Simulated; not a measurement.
# SnB2O6Zn, PBE0: a self-consistent calculation at fixed positions

Program: an electronic-structure code (development build), plane waves with its own PAW datasets. The cell is a known structure type with other elements put in, then strained and with its atoms displaced. It was generated, and needn't be a real material.

## Input

Lengths are in Å, energies in eV and positions fractional. Keys for the starting density, mixing and convergence are left out.

```yaml
crystal:
  lattice:
    - [2.363418, 4.073622, -0.010432]
    - [-2.338462, 4.059213, -0.002138]
    - [-2.355549, 1.340592, 4.999436]
  atoms:
    - { symbol: Sn, position: [0.515766, 0.965416, 0.506013] }
    - { symbol: B, position: [0.276142, 0.41141, 0.827892] }
    - { symbol: B, position: [0.746211, 0.547209, 0.183201] }
    - { symbol: O, position: [0.481948, 0.3115, 0.677852] }
    - { symbol: O, position: [0.215655, 0.819508, 0.70183] }
    - { symbol: O, position: [0.971407, 0.51806, 0.716332] }
    - { symbol: O, position: [0.507208, 0.73188, 0.292407] }
    - { symbol: O, position: [0.771437, 0.209904, 0.269307] }
    - { symbol: O, position: [0.041807, 0.467588, 0.275215] }
    - { symbol: Zn, position: [0.983782, 0.004809, 0.017677] }
kpoints:
  mp_grid: { grid: [3, 3, 2], shift: [0, 0, 0] }
magnetization:
  spin_polarized: false
scf:
  occupations: { method: fermi_dirac }
hamiltonian:
  pseudopotentials: { kind: paw }
  xc: pbe0
basis:
  ecutwfc: 420
```

## Result

The hybrid ran on the mesh above. Its free energy and density were then corrected to a 5×5×4 mesh, by adding the change that a PBE run showed between the two meshes.

- Free energy: -13060.0968 eV per cell, -1306.0097 eV per atom (its zero depends on the PAW datasets)
- Valence electrons: 68
- k-points at the start of the run: 10
- Spin: not polarised

Electrons near each atom are the smooth valence density's integral over a sphere (radii in Å: Sn 1.40, B 1.15, O 0.95, Zn 1.40). The spheres may overlap, only waves up to 11 Å⁻¹ are summed, and the values aren't ionic charges.

| Atom | Electrons |
|---|---|
| Sn 1 | 12.72 |
| B 2 | 5.09 |
| B 3 | 5.71 |
| O 4 | 5.91 |
| O 5 | 5.76 |
| O 6 | 6.01 |
| O 7 | 5.96 |
| O 8 | 5.90 |
| O 9 | 6.00 |
| Zn 10 | 11.11 |

Long-wave Fourier components of the smooth valence density, as its integral over the cell times exp(-iG·r), in electrons:

| h k l | d, Å | Re | Im |
|---|---|---|---|
| 0 0 1 | 4.997 | -7.26 | -1.38 |
| 1 0 0 | 3.933 | 1.16 | 1.23 |
| 1 1 0 | 3.928 | 0.51 | -1.30 |
| 0 1 1 | 3.920 | 0.08 | -3.41 |
| 1 0 -1 | 3.591 | 8.42 | 1.80 |
| 1 1 1 | 3.570 | 7.61 | 0.47 |
| 0 1 0 | 3.568 | 6.48 | 0.92 |
| 1 1 -1 | 2.760 | 21.9 | 1.76 |
| 0 1 2 | 2.756 | 22.1 | -0.14 |
| 1 0 1 | 2.754 | 25.2 | 0.28 |
| 0 0 2 | 2.499 | -7.42 | -4.95 |
| 1 0 -2 | 2.422 | -0.24 | 2.05 |
| 0 1 -1 | 2.410 | 2.67 | -1.00 |
| 1 1 2 | 2.410 | 3.67 | -1.56 |

This state isn't known to be the ground state.
